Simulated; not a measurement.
# RbZn4As3, a composed functional: a self-consistent calculation at fixed positions

Program: an electronic-structure code (development build), plane waves with its own PAW datasets. The cell is a known structure type with other elements put in, at an estimated volume. It was generated, and needn't be a real material.

## Input

Lengths are in Å, energies in eV and positions fractional. Keys for the starting density, mixing and convergence are left out.

```yaml
crystal:
  lattice:
    - [4.140676, 0.0, 0.0]
    - [0.0, 4.140676, 0.0]
    - [0.0, 0.0, 10.474307]
  atoms:
    - { symbol: Rb, position: [0.0, 0.0, 0.5] }
    - { symbol: Zn, position: [0.0, 0.5, 0.15487] }
    - { symbol: Zn, position: [0.5, 0.0, 0.15487] }
    - { symbol: Zn, position: [0.0, 0.5, 0.84513] }
    - { symbol: Zn, position: [0.5, 0.0, 0.84513] }
    - { symbol: As, position: [0.5, 0.5, 0.28373] }
    - { symbol: As, position: [0.5, 0.5, 0.71627] }
    - { symbol: As, position: [0.0, 0.0, 0.0] }
kpoints:
  mp_grid: { grid: [3, 3, 1], shift: [0, 0, 0] }
magnetization:
  spin_polarized: false
scf:
  occupations: { method: fermi_dirac }
hamiltonian:
  pseudopotentials: { kind: paw }
  xc: { exchange: pbe, correlation: pbe, exx: { coeff: 0.134 } }
basis:
  ecutwfc: 420
```

## Result

The hybrid ran on the mesh above. Its free energy and density were then corrected to a 4×4×2 mesh, by adding the change that a PBE run showed between the two meshes.

- Free energy: -31117.1849 eV per cell, -3889.6481 eV per atom (its zero depends on the PAW datasets)
- Valence electrons: 102
- k-points at the start of the run: 3
- Spin: not polarised

Electrons near each atom are the smooth valence density's integral over a sphere (radii in Å: Rb 1.40, Zn 1.40, As 1.40). The spheres may overlap, only waves up to 11 Å⁻¹ are summed, and the values aren't ionic charges.

| Atom | Electrons |
|---|---|
| Rb 1 | 7.49 |
| Zn 2 | 11.33 |
| Zn 3 | 11.33 |
| Zn 4 | 11.33 |
| Zn 5 | 11.33 |
| As 6 | 14.24 |
| As 7 | 14.24 |
| As 8 | 14.39 |

Long-wave Fourier components of the smooth valence density, as its integral over the cell times exp(-iG·r), in electrons:

| h k l | d, Å | Re | Im |
|---|---|---|---|
| 0 0 1 | 10.474 | 26.1 | 0.00 |
| 0 0 2 | 5.237 | -19.5 | 0.00 |
| 0 1 0 | 4.141 | -6.46 | 0.00 |
| 1 0 0 | 4.141 | -6.46 | 0.00 |
| 0 1 1 | 3.851 | 11.2 | 0.00 |
| 0 1 -1 | 3.851 | 11.2 | 0.00 |
| 1 0 1 | 3.851 | 11.2 | 0.00 |
| 1 0 -1 | 3.851 | 11.2 | 0.00 |
| 0 0 3 | 3.491 | -16.1 | 0.00 |
| 0 1 2 | 3.248 | 34.6 | 0.00 |
| 0 1 -2 | 3.248 | 34.6 | 0.00 |
| 1 0 2 | 3.248 | 34.6 | 0.00 |
| 1 0 -2 | 3.248 | 34.6 | 0.00 |
| 1 1 0 | 2.928 | 0.67 | 0.00 |

This state isn't known to be the ground state.
